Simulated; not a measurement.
# AuIr2Sb3, r2SCAN: a self-consistent calculation at fixed positions

Program: an electronic-structure code (development build), plane waves with its own PAW datasets. The cell is a known structure type with other elements put in, then strained and with its atoms displaced. It was generated, and needn't be a real material.

## Input

Lengths are in Å, energies in eV and positions fractional. Keys for the starting density, mixing and convergence are left out.

```yaml
crystal:
  lattice:
    - [4.028342, -0.011754, -0.002463]
    - [-0.011754, 4.053236, 0.013202]
    - [-0.005436, 0.02914, 8.979524]
  atoms:
    - { symbol: Au, position: [0.002381, 0.993509, 0.997961] }
    - { symbol: Ir, position: [0.001437, 0.503126, 0.728126] }
    - { symbol: Ir, position: [0.505486, 0.00035, 0.264746] }
    - { symbol: Sb, position: [0.512008, 0.505035, 0.001194] }
    - { symbol: Sb, position: [0.004225, 0.507708, 0.383308] }
    - { symbol: Sb, position: [0.501553, 0.989648, 0.609667] }
kpoints:
  mp_grid: { grid: [5, 5, 2], shift: [0.0, 0.5, 0.0] }
magnetization:
  spin_polarized: false
scf:
  occupations: { method: fermi_dirac }
  lower_state_search: "off"
hamiltonian:
  pseudopotentials: { kind: paw }
  xc: r2scan
basis:
  ecutwfc: 500
```

## Result

- Free energy: -56555.4318 eV per cell, -9425.9053 eV per atom (its zero depends on the PAW datasets)
- Energy extrapolated to zero smearing: -56555.3580 eV per cell
- Valence electrons: 98
- k-points at the start of the run: 26
- Spin: not polarised

Electrons near each atom are the smooth valence density's integral over a sphere (radii in Å: Au 1.40, Ir 1.40, Sb 1.40). The spheres may overlap, only waves up to 11 Å⁻¹ are summed, and the values aren't ionic charges.

| Atom | Electrons |
|---|---|
| Au 1 | 17.80 |
| Ir 2 | 15.59 |
| Ir 3 | 15.61 |
| Sb 4 | 12.95 |
| Sb 5 | 12.84 |
| Sb 6 | 12.83 |

Long-wave Fourier components of the smooth valence density, as its integral over the cell times exp(-iG·r), in electrons:

| h k l | d, Å | Re | Im |
|---|---|---|---|
| 0 0 1 | 8.979 | 7.07 | -0.42 |
| 0 0 2 | 4.490 | 4.03 | -0.79 |
| 0 1 0 | 4.053 | 3.60 | 2.39 |
| 1 0 0 | 4.028 | 3.63 | 0.74 |
| 0 1 1 | 3.703 | 3.32 | -9.98 |
| 0 1 -1 | 3.685 | 4.02 | 9.89 |
| 1 0 -1 | 3.677 | 2.94 | -9.71 |
| 1 0 1 | 3.674 | 3.48 | 11.0 |
| 0 1 2 | 3.018 | 3.67 | -11.6 |
| 1 0 -2 | 3.000 | 2.12 | -13.0 |
| 0 1 -2 | 2.999 | 3.26 | 13.0 |
| 1 0 2 | 2.997 | 2.60 | 13.4 |
| 0 0 3 | 2.993 | 36.7 | 1.34 |
| 1 -1 0 | 2.865 | -16.1 | -0.35 |

This state isn't known to be the ground state.
